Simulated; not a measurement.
# N2Cu2, PBE +U: a self-consistent calculation at fixed positions

Program: an electronic-structure code (development build), plane waves with its own PAW datasets. The cell is a known structure type with other elements put in, at an estimated volume. It was generated, and needn't be a real material.

## Input

Lengths are in Å, energies in eV and positions fractional. Keys for the starting density, mixing and convergence are left out.

```yaml
crystal:
  lattice:
    - [0.0, 2.92596355, 2.92596355]
    - [2.92596355, 0.0, 2.92596355]
    - [2.92596355, 2.92596355, 0.0]
  atoms:
    - { symbol: "N", position: [0.5, 0.5, 0.5] }
    - { symbol: "N", position: [0.75, 0.75, 0.75] }
    - { symbol: Cu, position: [0.0, 0.0, 0.0] }
    - { symbol: Cu, position: [0.25, 0.25, 0.25] }
kpoints:
  mp_grid: { grid: [5, 5, 5], shift: [0.0, 0.0, 0.0] }
magnetization:
  spin_polarized: true
  magnetic_field: -321.73
scf:
  occupations: { method: fermi_dirac, width: 0.1069 }
hamiltonian:
  pseudopotentials: { kind: paw }
  xc: pbe
  hubbard:
    projectors: all-electron-ortho-atomic
    sites: [{ species: Cu, l: d, u: 4.96, j: 0.98 }]
basis:
  ecutwfc: 420
```

## Result

- Free energy: -14008.3877 eV per cell, -3502.0969 eV per atom (its zero depends on the PAW datasets)
- Energy extrapolated to zero smearing: -14008.3586 eV per cell
- Valence electrons: 48
- k-points at the start of the run: 10
- Spin: collinear
- Total spin moment of the cell: about -0.1 μB

Electrons near each atom are the smooth valence density's integral over a sphere (radii in Å: N 1.02, Cu 1.40). The spheres may overlap, only waves up to 11 Å⁻¹ are summed, and the values aren't ionic charges. The spin moments are the program's own, from other spheres that don't overlap.

| Atom | Electrons | Spin moment, μB |
|---|---|---|
| N 1 | 4.13 | -0.02 |
| N 2 | 4.13 | -0.02 |
| Cu 3 | 18.33 | 0.00 |
| Cu 4 | 18.33 | 0.00 |

Long-wave Fourier components of the smooth valence density, as its integral over the cell times exp(-iG·r), in electrons:

| h k l | d, Å | Re | Im |
|---|---|---|---|
| 0 0 1 | 3.379 | 11.7 | -11.7 |
| 0 1 0 | 3.379 | 11.7 | -11.7 |
| 1 0 0 | 3.379 | 11.7 | -11.7 |
| 1 1 1 | 3.379 | 11.7 | 11.7 |
| 0 1 -1 | 2.069 | 27.5 | 0.00 |
| 1 0 -1 | 2.069 | 27.5 | 0.00 |
| 1 1 2 | 2.069 | 27.5 | 0.00 |
| 1 2 1 | 2.069 | 27.5 | 0.00 |
| 1 -1 0 | 2.069 | 27.5 | 0.00 |
| 2 1 1 | 2.069 | 27.5 | 0.00 |
| 0 1 2 | 1.764 | 8.85 | 8.85 |
| 0 2 1 | 1.764 | 8.85 | 8.85 |
| 1 0 2 | 1.764 | 8.85 | 8.85 |
| 1 2 2 | 1.764 | 8.85 | -8.85 |

This state isn't known to be the ground state.
